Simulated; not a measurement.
# K2PF6, PBE: a self-consistent calculation at fixed positions

Program: an electronic-structure code (development build), plane waves with its own PAW datasets. The cell is a known structure type with other elements put in, then strained and with its atoms displaced. It was generated, and needn't be a real material.

## Input

Lengths are in Å, energies in eV and positions fractional. Keys for the starting density, mixing and convergence are left out.

```yaml
crystal:
  lattice:
    - [2.813326, 5.052733, 0.080448]
    - [-2.74045, 5.010659, -0.011813]
    - [0.076337, 0.032787, 4.712532]
  atoms:
    - { symbol: K, position: [0.332864, 0.340437, 0.710242] }
    - { symbol: K, position: [0.667587, 0.671001, 0.300409] }
    - { symbol: P, position: [0.995708, 0.012555, 0.9958] }
    - { symbol: F, position: [0.159524, 0.6958, 0.218915] }
    - { symbol: F, position: [0.151532, 0.147818, 0.221377] }
    - { symbol: F, position: [0.704843, 0.150717, 0.221464] }
    - { symbol: F, position: [0.863592, 0.292472, 0.777201] }
    - { symbol: F, position: [0.288526, 0.85796, 0.783047] }
    - { symbol: F, position: [0.857125, 0.852195, 0.780802] }
kpoints:
  mp_grid: { grid: [4, 4, 4], shift: [0.0, 0.0, 0.5] }
magnetization:
  spin_polarized: false
scf:
  occupations: { method: fermi_dirac }
  lower_state_search: "off"
hamiltonian:
  pseudopotentials: { kind: paw }
  xc: pbe
basis:
  ecutwfc: 420
```

## Result

- Free energy: -8686.8177 eV per cell, -965.2020 eV per atom (its zero depends on the PAW datasets)
- Energy extrapolated to zero smearing: -8686.7703 eV per cell
- Valence electrons: 65
- k-points at the start of the run: 32
- Spin: not polarised

Electrons near each atom are the smooth valence density's integral over a sphere (radii in Å: K 1.40, P 1.39, F 0.96). The spheres may overlap, only waves up to 11 Å⁻¹ are summed, and the values aren't ionic charges.

| Atom | Electrons |
|---|---|
| K 1 | 7.82 |
| K 2 | 7.81 |
| P 3 | 7.04 |
| F 4 | 6.70 |
| F 5 | 6.72 |
| F 6 | 6.75 |
| F 7 | 6.76 |
| F 8 | 6.77 |
| F 9 | 6.72 |

Long-wave Fourier components of the smooth valence density, as its integral over the cell times exp(-iG·r), in electrons:

| h k l | d, Å | Re | Im |
|---|---|---|---|
| 1 1 0 | 5.031 | 8.05 | -0.05 |
| 1 0 0 | 4.891 | 8.30 | -0.81 |
| 0 1 0 | 4.831 | 7.66 | -0.28 |
| 0 0 1 | 4.710 | 6.27 | 0.10 |
| 1 1 1 | 3.462 | 3.39 | 0.41 |
| 1 0 1 | 3.454 | 7.54 | 0.49 |
| 1 1 -1 | 3.416 | 7.46 | -0.02 |
| 0 1 -1 | 3.410 | 3.47 | -0.53 |
| 0 1 1 | 3.336 | 7.18 | 0.05 |
| 1 0 -1 | 3.334 | 3.27 | -1.70 |
| 2 1 0 | 2.889 | 1.83 | -1.16 |
| 1 2 0 | 2.852 | 1.45 | -0.96 |
| 1 -1 0 | 2.776 | 1.55 | 0.78 |
| 2 2 0 | 2.515 | -17.2 | 0.94 |

This state isn't known to be the ground state.
